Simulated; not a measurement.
# MnTiF6, r2SCAN +U: a self-consistent calculation at fixed positions

Program: an electronic-structure code (development build), plane waves with its own PAW datasets. The cell is a known structure type with other elements put in, at an estimated volume. It was generated, and needn't be a real material.

## Input

Lengths are in Å, energies in eV and positions fractional. Keys for the starting density, mixing and convergence are left out.

```yaml
crystal:
  lattice:
    - [5.42325465, 0.0, 0.0]
    - [-2.71162732, 4.69667922, 0.0]
    - [0.0, -3.13111577, 4.83376631]
  atoms:
    - { symbol: Mn, position: [0.5, 0.0, 0.5] }
    - { symbol: Ti, position: [0.0, 0.0, 0.0] }
    - { symbol: F, position: [0.3427, 0.4819, 0.2427] }
    - { symbol: F, position: [0.7608, 0.1035, 0.2427] }
    - { symbol: F, position: [0.1392, 0.9, 0.2427] }
    - { symbol: F, position: [0.6573, 0.5181, 0.7573] }
    - { symbol: F, position: [0.2392, 0.8965, 0.7573] }
    - { symbol: F, position: [0.8608, 0.1, 0.7573] }
kpoints:
  mp_grid: { grid: [4, 5, 4], shift: [0.5, 0.5, 0.0] }
magnetization:
  spin_polarized: true
scf:
  occupations: { method: fermi_dirac }
hamiltonian:
  pseudopotentials: { kind: paw }
  xc: r2scan
  hubbard:
    projectors: all-electron-ortho-atomic
    sites:
      - { species: Mn, l: d, u_eff: 1.04 }
      - { species: Ti, l: d, u_eff: 4.05 }
basis:
  ecutwfc: 500
```

## Result

- Free energy: -11273.0473 eV per cell, -1409.1309 eV per atom (its zero depends on the PAW datasets)
- Energy extrapolated to zero smearing: -11273.0472 eV per cell
- Valence electrons: 69
- k-points at the start of the run: 40
- Spin: collinear
- Total spin moment of the cell: about 5.0 μB

Electrons near each atom are the smooth valence density's integral over a sphere (radii in Å: Mn 1.40, Ti 1.40, F 0.96). The spheres may overlap, only waves up to 11 Å⁻¹ are summed, and the values aren't ionic charges. The spin moments are the program's own, from other spheres that don't overlap.

| Atom | Electrons | Spin moment, μB |
|---|---|---|
| Mn 1 | 13.95 | 4.25 |
| Ti 2 | 11.09 | 0.10 |
| F 3 | 6.73 | 0.01 |
| F 4 | 6.73 | 0.01 |
| F 5 | 6.73 | 0.01 |
| F 6 | 6.73 | 0.01 |
| F 7 | 6.73 | 0.01 |
| F 8 | 6.73 | 0.01 |

Long-wave Fourier components of the smooth valence density, as its integral over the cell times exp(-iG·r), in electrons:

| h k l | d, Å | Re | Im |
|---|---|---|---|
| 0 0 1 | 4.834 | -1.60 | 0.00 |
| 0 1 -1 | 4.468 | -1.37 | 0.00 |
| 1 0 0 | 4.468 | -1.37 | 0.00 |
| 1 -1 0 | 4.468 | -1.37 | 0.00 |
| 1 0 -1 | 3.942 | 27.3 | 0.00 |
| 1 -1 1 | 3.942 | 27.3 | 0.00 |
| 0 1 0 | 3.942 | 27.3 | 0.00 |
| 0 1 -2 | 2.870 | 10.3 | 0.00 |
| 1 0 1 | 2.870 | 10.3 | 0.00 |
| 1 -1 -1 | 2.870 | 10.3 | 0.00 |
| 1 1 -1 | 2.712 | 2.60 | 0.00 |
| 1 -2 1 | 2.712 | 2.60 | 0.00 |
| 2 -1 0 | 2.712 | 2.60 | 0.00 |
| 1 -1 2 | 2.468 | -4.24 | 0.00 |

This state isn't known to be the ground state.
